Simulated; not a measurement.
# TiS3Ba, a composed functional: a self-consistent calculation at fixed positions

Program: an electronic-structure code (development build), plane waves with its own PAW datasets. The cell is a known structure type with other elements put in, at an estimated volume. It was generated, and needn't be a real material.

## Input

Lengths are in Å, energies in eV and positions fractional. Keys for the starting density, mixing and convergence are left out.

```yaml
crystal:
  lattice:
    - [4.70351542, 0.0, 0.0]
    - [0.0, 4.70351542, 0.0]
    - [0.0, 0.0, 4.70351542]
  atoms:
    - { symbol: Ti, position: [0.5, 0.5, 0.5], spin: 1.0 }
    - { symbol: S, position: [0.5, 0.5, 0.0], spin: 0.0 }
    - { symbol: S, position: [0.0, 0.5, 0.5], spin: 0.0 }
    - { symbol: S, position: [0.5, 0.0, 0.5], spin: 0.0 }
    - { symbol: Ba, position: [0.0, 0.0, 0.0], spin: 0.0 }
kpoints:
  mp_grid: { grid: [4, 4, 4], shift: [0, 0, 0] }
magnetization:
  spin_polarized: true
scf:
  occupations: { method: fermi_dirac }
hamiltonian:
  pseudopotentials: { kind: paw }
  xc:
    exchange: pbe
    correlation: pbe
    exx: { coeff: 0.25, omega: 0.202 }
basis:
  ecutwfc: 420
```

## Result

- Free energy: -11169.6789 eV per cell, -2233.9358 eV per atom (its zero depends on the PAW datasets)
- Energy extrapolated to zero smearing: -11169.6632 eV per cell
- Valence electrons: 40
- k-points at the start of the run: 10
- Spin: collinear, with every site's spin moment under 0.01 μB

Electrons near each atom are the smooth valence density's integral over a sphere (radii in Å: Ti 1.40, S 1.32, Ba 1.40). The spheres may overlap, only waves up to 11 Å⁻¹ are summed, and the values aren't ionic charges.

| Atom | Electrons |
|---|---|
| Ti 1 | 11.19 |
| S 2 | 5.50 |
| S 3 | 5.50 |
| S 4 | 5.50 |
| Ba 5 | 7.34 |

Long-wave Fourier components of the smooth valence density, as its integral over the cell times exp(-iG·r), in electrons:

| h k l | d, Å | Re | Im |
|---|---|---|---|
| 0 0 1 | 4.704 | -7.63 | 0.00 |
| 0 1 0 | 4.704 | -7.63 | 0.00 |
| 1 0 0 | 4.704 | -7.63 | 0.00 |
| 0 1 1 | 3.326 | 8.58 | 0.00 |
| 0 1 -1 | 3.326 | 8.58 | 0.00 |
| 1 0 1 | 3.326 | 8.58 | 0.00 |
| 1 0 -1 | 3.326 | 8.58 | 0.00 |
| 1 1 0 | 3.326 | 8.58 | 0.00 |
| 1 -1 0 | 3.326 | 8.58 | 0.00 |
| 1 1 1 | 2.716 | 2.84 | 0.00 |
| 1 1 -1 | 2.716 | 2.84 | 0.00 |
| 1 -1 1 | 2.716 | 2.84 | 0.00 |
| 1 -1 -1 | 2.716 | 2.84 | 0.00 |
| 0 0 2 | 2.352 | 12.1 | 0.00 |

This state isn't known to be the ground state.
